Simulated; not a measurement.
# Nb2Sb2, PBE with spin-orbit coupling: a self-consistent calculation at fixed positions

Program: an electronic-structure code (development build), plane waves with its own PAW datasets. The cell is a known structure type with other elements put in, at an estimated volume. It was generated, and needn't be a real material.

## Input

Lengths are in Å, energies in eV and positions fractional. Keys for the starting density, mixing and convergence are left out.

```yaml
crystal:
  lattice:
    - [0.0, 6.17806122, 6.17806122]
    - [3.08903061, 0.0, 3.08903061]
    - [3.08903061, 3.08903061, 0.0]
  atoms:
    - { symbol: Nb, position: [0.375, 0.75, 0.75], spin: 1, spin_axis: [0.0, 0.70711, 0.70711] }
    - { symbol: Nb, position: [0.875, 0.75, 0.75], spin: 1, spin_axis: [0.0, 0.70711, 0.70711] }
    - { symbol: Sb, position: [0.0, 0.0, 0.0] }
    - { symbol: Sb, position: [0.5, 0.0, 0.0] }
kpoints:
  mp_grid: { grid: [3, 5, 5], shift: [0.0, 0.0, 0.0] }
magnetization:
  noncollinear: true
  spin_orbit: true
scf:
  occupations: { method: fermi_dirac }
hamiltonian:
  pseudopotentials: { kind: paw_fr }
  xc: pbe
basis:
  ecutwfc: 420
```

## Result

- Free energy: -22076.8828 eV per cell, -5519.2207 eV per atom (its zero depends on the PAW datasets)
- Energy extrapolated to zero smearing: -22076.7898 eV per cell
- Valence electrons: 56
- k-points at the start of the run: 40
- Spin: spinor wavefunctions
- Total spin moment of the cell: about (1.8, 1.4, 1.4) μB

Electrons near each atom are the smooth valence density's integral over a sphere (radii in Å: Nb 1.40, Sb 1.40). The spheres may overlap, only waves up to 11 Å⁻¹ are summed, and the values aren't ionic charges. The spin moments are the program's own, under a smooth weight round each atom that overlaps its neighbours', so an atom can show some of a neighbour's spin and they needn't add up to the total.

| Atom | Electrons | Spin moment (x, y, z), μB |
|---|---|---|
| Nb 1 | 11.31 | 0.57, 0.43, 0.43 |
| Nb 2 | 11.31 | 0.57, 0.43, 0.43 |
| Sb 3 | 13.47 | 0.00, 0.00, 0.00 |
| Sb 4 | 13.47 | 0.00, 0.00, 0.00 |

Long-wave Fourier components of the smooth valence density, as its integral over the cell times exp(-iG·r), in electrons:

| h k l | d, Å | Re | Im |
|---|---|---|---|
| 0 0 1 | 3.567 | 20.3 | 15.9 |
| 0 1 0 | 3.567 | 20.3 | 15.9 |
| 2 0 0 | 3.567 | 20.3 | 15.9 |
| 2 1 1 | 3.567 | 20.3 | -15.9 |
| 0 1 1 | 3.089 | 4.29 | 0.00 |
| 2 0 1 | 3.089 | 4.28 | 0.00 |
| 2 1 0 | 3.089 | 4.28 | 0.00 |
| 0 1 -1 | 2.184 | 21.8 | 0.00 |
| 2 0 -1 | 2.184 | 21.8 | 0.00 |
| 2 1 2 | 2.184 | 21.8 | 0.00 |
| 2 2 1 | 2.184 | 21.8 | 0.00 |
| 2 -1 0 | 2.184 | 21.8 | 0.00 |
| 4 1 1 | 2.184 | 21.8 | 0.00 |
| 0 1 2 | 1.863 | 10.5 | -6.46 |

This state isn't known to be the ground state.
